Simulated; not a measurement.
# Cs2Hg2Cl6, r2SCAN: a self-consistent calculation at fixed positions

Program: an electronic-structure code (development build), plane waves with its own PAW datasets. The cell is a slab in vacuum. It was generated, and needn't be a real material.

## Input

Lengths are in Å, energies in eV and positions fractional. Keys for the starting density, mixing and convergence are left out.

```yaml
crystal:
  lattice:
    - [7.806544, 0.0, 0.0]
    - [0.000394, -5.518112, 0.0]
    - [0.0, 0.0, 17.763358]
  atoms:
    - { symbol: Cs, position: [0.121813, 0.987214, 0.052789] }
    - { symbol: Cs, position: [0.62403, 0.005558, 0.280985] }
    - { symbol: Hg, position: [0.629522, 0.483412, 0.0521] }
    - { symbol: Hg, position: [0.121949, 0.513197, 0.269451] }
    - { symbol: Cl, position: [0.886701, 0.508138, 0.165987] }
    - { symbol: Cl, position: [0.376211, 0.505436, 0.382567] }
    - { symbol: Cl, position: [0.626326, 0.012954, 0.048978] }
    - { symbol: Cl, position: [0.142627, 0.997755, 0.264289] }
    - { symbol: Cl, position: [0.358129, 0.501402, 0.156148] }
    - { symbol: Cl, position: [0.874817, 0.491867, 0.384727] }
kpoints:
  mp_grid: { grid: [3, 3, 1], shift: [0.0, 0.5, 0.0] }
magnetization:
  spin_polarized: false
scf:
  occupations: { method: fermi_dirac }
  lower_state_search: "off"
hamiltonian:
  pseudopotentials: { kind: paw }
  xc: r2scan
basis:
  ecutwfc: 500
```

## Result

- Free energy: -45539.5976 eV per cell, -4553.9598 eV per atom (its zero depends on the PAW datasets)
- Energy extrapolated to zero smearing: -45539.4978 eV per cell
- Valence electrons: 100
- k-points at the start of the run: 5
- Spin: not polarised

Electrons near each atom are the smooth valence density's integral over a sphere (radii in Å: Cs 1.40, Hg 1.40, Cl 1.28). The spheres may overlap, only waves up to 11 Å⁻¹ are summed, and the values aren't ionic charges.

| Atom | Electrons |
|---|---|
| Cs 1 | 6.66 |
| Cs 2 | 6.66 |
| Hg 3 | 18.39 |
| Hg 4 | 18.31 |
| Cl 5 | 6.17 |
| Cl 6 | 6.05 |
| Cl 7 | 6.14 |
| Cl 8 | 6.16 |
| Cl 9 | 6.15 |
| Cl 10 | 6.05 |

Long-wave Fourier components of the smooth valence density, as the integral over the cell of the density times exp(-iG·r), in electrons:

| h k l | d, Å | Re | Im |
|---|---|---|---|
| 0 0 1 | 17.763 | 25.4 | -67.1 |
| 0 0 2 | 8.882 | -9.74 | -10.1 |
| 1 0 0 | 7.806 | 0.88 | -0.43 |
| 1 0 1 | 7.147 | -21.1 | 3.50 |
| 1 0 -1 | 7.147 | -3.03 | 21.5 |
| 0 0 3 | 5.921 | 23.1 | -8.38 |
| 1 0 2 | 5.864 | -13.0 | 30.2 |
| 1 0 -2 | 5.864 | -29.8 | 13.8 |
| 0 1 0 | 5.518 | -33.1 | -0.22 |
| 0 1 1 | 5.270 | -1.01 | 22.4 |
| 0 1 -1 | 5.270 | -2.90 | -25.4 |
| 1 0 3 | 4.718 | 15.7 | 24.6 |
| 1 0 -3 | 4.718 | -24.5 | -15.8 |
| 0 1 2 | 4.687 | 3.76 | -1.18 |

This state isn't known to be the ground state.
